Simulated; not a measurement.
# CdTiO3, HSE06: a self-consistent calculation at fixed positions

Program: an electronic-structure code (development build), plane waves with its own PAW datasets. The cell matches entry 1010902 of the Crystallography Open Database, at 1.022 times its volume per atom.

## Input

Lengths are in Å, energies in eV and positions fractional. Keys for the starting density, mixing and convergence are left out.

```yaml
crystal:
  lattice:
    - [3.77753867, 0.0, 0.0]
    - [0.0, 3.77753867, 0.0]
    - [0.0, 0.0, 3.77753867]
  atoms:
    - { symbol: Cd, position: [0.0, 0.0, 0.0] }
    - { symbol: Ti, position: [0.5, 0.5, 0.5], spin: 0.7 }
    - { symbol: O, position: [0.0, 0.0, 0.5] }
    - { symbol: O, position: [0.5, 0.0, 0.0] }
    - { symbol: O, position: [0.0, 0.5, 0.0] }
  symmetry: { detect: false, time_reversal: true }
kpoints:
  mp_grid: { grid: [3, 3, 3], shift: [0, 0, 0] }
magnetization:
  spin_polarized: true
scf:
  occupations: { method: fermi_dirac, width: 0.0348 }
hamiltonian:
  pseudopotentials: { kind: paw }
  xc: hse06
basis:
  ecutwfc: 420
```

## Result

The hybrid ran on the mesh above. Its free energy and density were then corrected to a 5×5×5 mesh, by adding the change that a PBE run showed between the two meshes.

- Free energy: -12451.3279 eV per cell, -2490.2656 eV per atom (its zero depends on the PAW datasets)
- Valence electrons: 50
- k-points at the start of the run: 14
- Spin: collinear
- Total spin moment of the cell: about 2.2 μB

Electrons near each atom are the smooth valence density's integral over a sphere (radii in Å: Cd 1.40, Ti 1.40, O 0.95). The spheres may overlap, only waves up to 11 Å⁻¹ are summed, and the values aren't ionic charges. The spin moments are the program's own, from other spheres that don't overlap.

| Atom | Electrons | Spin moment, μB |
|---|---|---|
| Cd 1 | 20.68 | -0.02 |
| Ti 2 | 10.32 | 1.70 |
| O 3 | 5.80 | -0.01 |
| O 4 | 5.79 | 0.02 |
| O 5 | 5.80 | -0.01 |

Long-wave Fourier components of the smooth valence density, as the integral over the cell of the density times exp(-iG·r), in electrons:

| h k l | d, Å | Re | Im |
|---|---|---|---|
| 0 0 1 | 3.777 | 11.8 | 0.00 |
| 0 1 0 | 3.777 | 11.8 | 0.00 |
| 1 0 0 | 3.777 | 11.8 | 0.00 |
| 0 1 1 | 2.671 | 14.7 | 0.00 |
| 0 1 -1 | 2.671 | 14.7 | 0.00 |
| 1 0 1 | 2.671 | 14.7 | 0.00 |
| 1 0 -1 | 2.671 | 14.7 | 0.00 |
| 1 1 0 | 2.671 | 14.7 | 0.00 |
| 1 -1 0 | 2.671 | 14.7 | 0.00 |
| 1 1 1 | 2.181 | -5.38 | 0.00 |
| 1 1 -1 | 2.181 | -5.38 | 0.00 |
| 1 -1 1 | 2.181 | -5.38 | 0.00 |
| 1 -1 -1 | 2.181 | -5.38 | 0.00 |
| 0 0 2 | 1.889 | 21.7 | 0.00 |

This state isn't known to be the ground state. The atoms' spin moments are those before the correction to the finer mesh. A hybrid can settle in a wrong state on a partly filled d or f shell, so these values are doubtful.
